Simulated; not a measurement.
# F6Ti2B2, PBE +U: a self-consistent calculation at fixed positions

Program: an electronic-structure code (development build), plane waves with its own PAW datasets. The cell is a known structure type with other elements put in, then strained and with its atoms displaced. It was generated, and needn't be a real material.

## Input

Lengths are in Å, energies in eV and positions fractional. Keys for the starting density, mixing and convergence are left out.

```yaml
crystal:
  lattice:
    - [2.318161, 4.464273, -0.118311]
    - [-2.406615, 4.515342, -0.091335]
    - [0.000714, -3.122293, 5.430146]
  atoms:
    - { symbol: F, position: [0.967217, 0.239496, 0.757412] }
    - { symbol: F, position: [0.540749, 0.935122, 0.739995] }
    - { symbol: F, position: [0.23571, 0.566512, 0.754161] }
    - { symbol: F, position: [0.062157, 0.748427, 0.257361] }
    - { symbol: F, position: [0.444043, 0.041888, 0.24237] }
    - { symbol: F, position: [0.746532, 0.475991, 0.269775] }
    - { symbol: Ti, position: [0.000704, 0.993659, 0.997727] }
    - { symbol: Ti, position: [0.516991, 0.493986, 0.498882] }
    - { symbol: B, position: [0.226129, 0.270917, 0.748666] }
    - { symbol: B, position: [0.750372, 0.729292, 0.247386] }
kpoints:
  mp_grid: { grid: [5, 5, 4], shift: [0.5, 0.5, 0.0] }
magnetization:
  spin_polarized: false
scf:
  occupations: { method: cold, width: 0.1936 }
hamiltonian:
  pseudopotentials: { kind: paw }
  xc: pbe
  hubbard:
    projectors: all-electron-ortho-atomic
    sites: [{ species: Ti, l: d, u: 4.1, j: 0.49 }]
basis:
  ecutwfc: 420
```

## Result

- Free energy: -10148.3695 eV per cell, -1014.8369 eV per atom (its zero depends on the PAW datasets)
- Energy extrapolated to zero smearing: -10148.3692 eV per cell
- Valence electrons: 72
- k-points at the start of the run: 51
- Spin: not polarised

Electrons near each atom are the smooth valence density's integral over a sphere (radii in Å: F 0.96, Ti 1.40, B 1.15). The spheres may overlap, only waves up to 11 Å⁻¹ are summed, and the values aren't ionic charges.

| Atom | Electrons |
|---|---|
| F 1 | 6.84 |
| F 2 | 6.79 |
| F 3 | 6.79 |
| F 4 | 6.75 |
| F 5 | 6.82 |
| F 6 | 6.86 |
| Ti 7 | 10.89 |
| Ti 8 | 10.93 |
| B 9 | 4.03 |
| B 10 | 4.31 |

Eigenvalues of the Hubbard occupation matrices (for one spin):

- Ti 7 3d: 0.04 0.07 0.07 0.25 0.94
- Ti 8 3d: 0.03 0.07 0.08 0.23 0.94

Long-wave Fourier components of the smooth valence density, as its integral over the cell times exp(-iG·r), in electrons:

| h k l | d, Å | Re | Im |
|---|---|---|---|
| 0 0 1 | 5.356 | -0.65 | 0.14 |
| 1 1 -1 | 4.374 | 0.00 | 1.01 |
| 0 1 0 | 4.067 | -0.33 | 2.37 |
| 1 0 0 | 3.982 | 0.71 | -0.68 |
| 1 1 0 | 3.839 | 8.66 | -2.41 |
| 0 1 -1 | 3.752 | 9.63 | -0.56 |
| 1 0 -1 | 3.732 | 9.04 | -2.95 |
| 1 1 -2 | 3.066 | 21.0 | -0.96 |
| 0 1 1 | 2.891 | 20.9 | 0.80 |
| 1 0 1 | 2.839 | 20.3 | -0.50 |
| 0 0 2 | 2.678 | -17.9 | 1.50 |
| 1 0 -2 | 2.580 | 0.79 | 0.10 |
| 0 1 -2 | 2.570 | -0.74 | 0.30 |
| 1 1 1 | 2.555 | 0.07 | 1.32 |

This state isn't known to be the ground state.
